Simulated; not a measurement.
# Hg4Se4Ag4S4, a composed functional: a self-consistent calculation at fixed positions

Program: an electronic-structure code (development build), plane waves with its own PAW datasets. The cell is a known structure type with other elements put in, at an estimated volume. It was generated, and needn't be a real material.

## Input

Lengths are in Å, energies in eV and positions fractional. Keys for the starting density, mixing and convergence are left out.

```yaml
crystal:
  lattice:
    - [9.475578, 0.0, 0.0]
    - [0.0, 4.577702, 0.0]
    - [0.0, 0.0, 9.257546]
  atoms:
    - { symbol: Hg, position: [0.25, 0.5, 0.76843] }
    - { symbol: Hg, position: [0.75, 0.5, 0.23157] }
    - { symbol: Se, position: [0.25, 0.0, 0.984] }
    - { symbol: Se, position: [0.75, 0.0, 0.016] }
    - { symbol: Se, position: [0.25, 0.0, 0.4843] }
    - { symbol: Se, position: [0.75, 0.0, 0.5157] }
    - { symbol: Ag, position: [0.0768, 0.0, 0.2061] }
    - { symbol: Ag, position: [0.4232, 0.0, 0.2061] }
    - { symbol: Ag, position: [0.5768, 0.0, 0.7939] }
    - { symbol: Ag, position: [0.9232, 0.0, 0.7939] }
    - { symbol: S, position: [0.0058, 0.5, 0.7497] }
    - { symbol: S, position: [0.4942, 0.5, 0.7497] }
    - { symbol: S, position: [0.5058, 0.5, 0.2503] }
    - { symbol: S, position: [0.9942, 0.5, 0.2503] }
    - { symbol: Hg, position: [0.0, 0.5, 0.5] }
    - { symbol: Hg, position: [0.5, 0.5, 0.5] }
kpoints:
  mp_grid: { grid: [2, 4, 2], shift: [0.0, 0.0, 0.5] }
magnetization:
  spin_polarized: false
scf:
  occupations: { method: fermi_dirac, width: 0.1057 }
  lower_state_search: "off"
hamiltonian:
  pseudopotentials: { kind: paw }
  xc: { exchange: r2scan, correlation: pbe }
basis:
  ecutwfc: 500
```

## Result

- Free energy: -111250.9940 eV per cell, -6953.1871 eV per atom (its zero depends on the PAW datasets)
- Energy extrapolated to zero smearing: -111250.6953 eV per cell
- Valence electrons: 244
- k-points at the start of the run: 6
- Spin: not polarised

Electrons near each atom are the smooth valence density's integral over a sphere (radii in Å: Hg 1.40, Se 1.40, Ag 1.40, S 1.32). The spheres may overlap, only waves up to 11 Å⁻¹ are summed, and the values aren't ionic charges.

| Atom | Electrons |
|---|---|
| Hg 1 | 18.66 |
| Hg 2 | 18.66 |
| Se 3 | 14.91 |
| Se 4 | 14.91 |
| Se 5 | 14.81 |
| Se 6 | 14.81 |
| Ag 7 | 18.02 |
| Ag 8 | 18.02 |
| Ag 9 | 18.02 |
| Ag 10 | 18.02 |
| S 11 | 5.58 |
| S 12 | 5.58 |
| S 13 | 5.58 |
| S 14 | 5.58 |
| Hg 15 | 18.68 |
| Hg 16 | 18.68 |

Long-wave Fourier components of the smooth valence density, as its integral over the cell times exp(-iG·r), in electrons:

| h k l | d, Å | Re | Im |
|---|---|---|---|
| 0 0 1 | 9.258 | -13.7 | 0.00 |
| 1 0 1 | 6.622 | 5.44 | 0.00 |
| 1 0 -1 | 6.622 | -5.44 | 0.00 |
| 2 0 0 | 4.738 | -0.97 | 0.00 |
| 0 0 2 | 4.629 | -16.9 | 0.00 |
| 0 1 0 | 4.578 | 35.5 | 0.00 |
| 2 0 1 | 4.218 | -24.9 | 0.00 |
| 2 0 -1 | 4.218 | -24.9 | 0.00 |
| 1 0 2 | 4.159 | 2.52 | 0.00 |
| 1 0 -2 | 4.159 | -2.52 | 0.00 |
| 0 1 1 | 4.103 | 43.3 | 0.00 |
| 0 1 -1 | 4.103 | 43.3 | 0.00 |
| 1 1 1 | 3.765 | -55.2 | 0.00 |
| 1 1 -1 | 3.765 | 55.2 | 0.00 |

This state isn't known to be the ground state.
